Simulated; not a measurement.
# ZrRb2Cl6, PBE: a self-consistent calculation at fixed positions

Program: an electronic-structure code (development build), plane waves with its own PAW datasets. The cell is strained, with displaced atoms. It was generated, and needn't be a real material.

## Input

Lengths are in Å, energies in eV and positions fractional. Keys for the starting density, mixing and convergence are left out.

```yaml
crystal:
  lattice:
    - [0.136238, 5.063078, 5.328686]
    - [5.223339, 0.244787, 5.220137]
    - [5.244617, 4.975808, 0.223509]
  atoms:
    - { symbol: Zr, position: [0.991153, 0.999235, 0.001106] }
    - { symbol: Rb, position: [0.263956, 0.241519, 0.24368] }
    - { symbol: Rb, position: [0.751481, 0.746267, 0.74635] }
    - { symbol: Cl, position: [0.758821, 0.246492, 0.239851] }
    - { symbol: Cl, position: [0.240797, 0.763801, 0.234972] }
    - { symbol: Cl, position: [0.244672, 0.753565, 0.755178] }
    - { symbol: Cl, position: [0.757021, 0.245977, 0.765294] }
    - { symbol: Cl, position: [0.242182, 0.243753, 0.753791] }
    - { symbol: Cl, position: [0.756396, 0.763072, 0.241635] }
kpoints:
  mp_grid: { grid: [3, 3, 3], shift: [0.5, 0.5, 0.5] }
magnetization:
  spin_polarized: false
scf:
  occupations: { method: fermi_dirac }
  lower_state_search: "off"
hamiltonian:
  pseudopotentials: { kind: paw }
  xc: pbe
basis:
  ecutwfc: 420
```

## Result

- Free energy: -17212.9432 eV per cell, -1912.5492 eV per atom (its zero depends on the PAW datasets)
- Energy extrapolated to zero smearing: -17212.9432 eV per cell
- Valence electrons: 72
- k-points at the start of the run: 14
- Spin: not polarised

Electrons near each atom are the smooth valence density's integral over a sphere (radii in Å: Zr 1.40, Rb 1.40, Cl 1.28). The spheres may overlap, only waves up to 11 Å⁻¹ are summed, and the values aren't ionic charges.

| Atom | Electrons |
|---|---|
| Zr 1 | 10.10 |
| Rb 2 | 7.44 |
| Rb 3 | 7.44 |
| Cl 4 | 6.24 |
| Cl 5 | 6.28 |
| Cl 6 | 6.23 |
| Cl 7 | 6.31 |
| Cl 8 | 6.23 |
| Cl 9 | 6.26 |

Long-wave Fourier components of the smooth valence density, as the integral over the cell of the density times exp(-iG·r), in electrons:

| h k l | d, Å | Re | Im |
|---|---|---|---|
| 1 1 1 | 6.089 | 12.0 | 0.41 |
| 1 0 0 | 5.878 | 10.6 | 0.48 |
| 0 0 1 | 5.740 | 11.6 | -0.03 |
| 0 1 0 | 5.701 | 11.2 | 0.00 |
| 0 1 1 | 5.163 | 7.02 | -1.55 |
| 1 1 0 | 5.153 | 7.04 | 0.48 |
| 1 0 1 | 4.888 | 7.02 | 0.84 |
| 1 2 1 | 3.686 | 8.50 | 0.73 |
| 2 1 1 | 3.668 | 8.56 | 0.59 |
| 1 0 -1 | 3.610 | 8.34 | 0.02 |
| 1 1 2 | 3.604 | 8.52 | 1.01 |
| 1 -1 0 | 3.497 | 8.16 | -0.51 |
| 0 1 -1 | 3.436 | 8.20 | 0.56 |
| 2 2 1 | 3.180 | 5.11 | 0.71 |

This state isn't known to be the ground state.
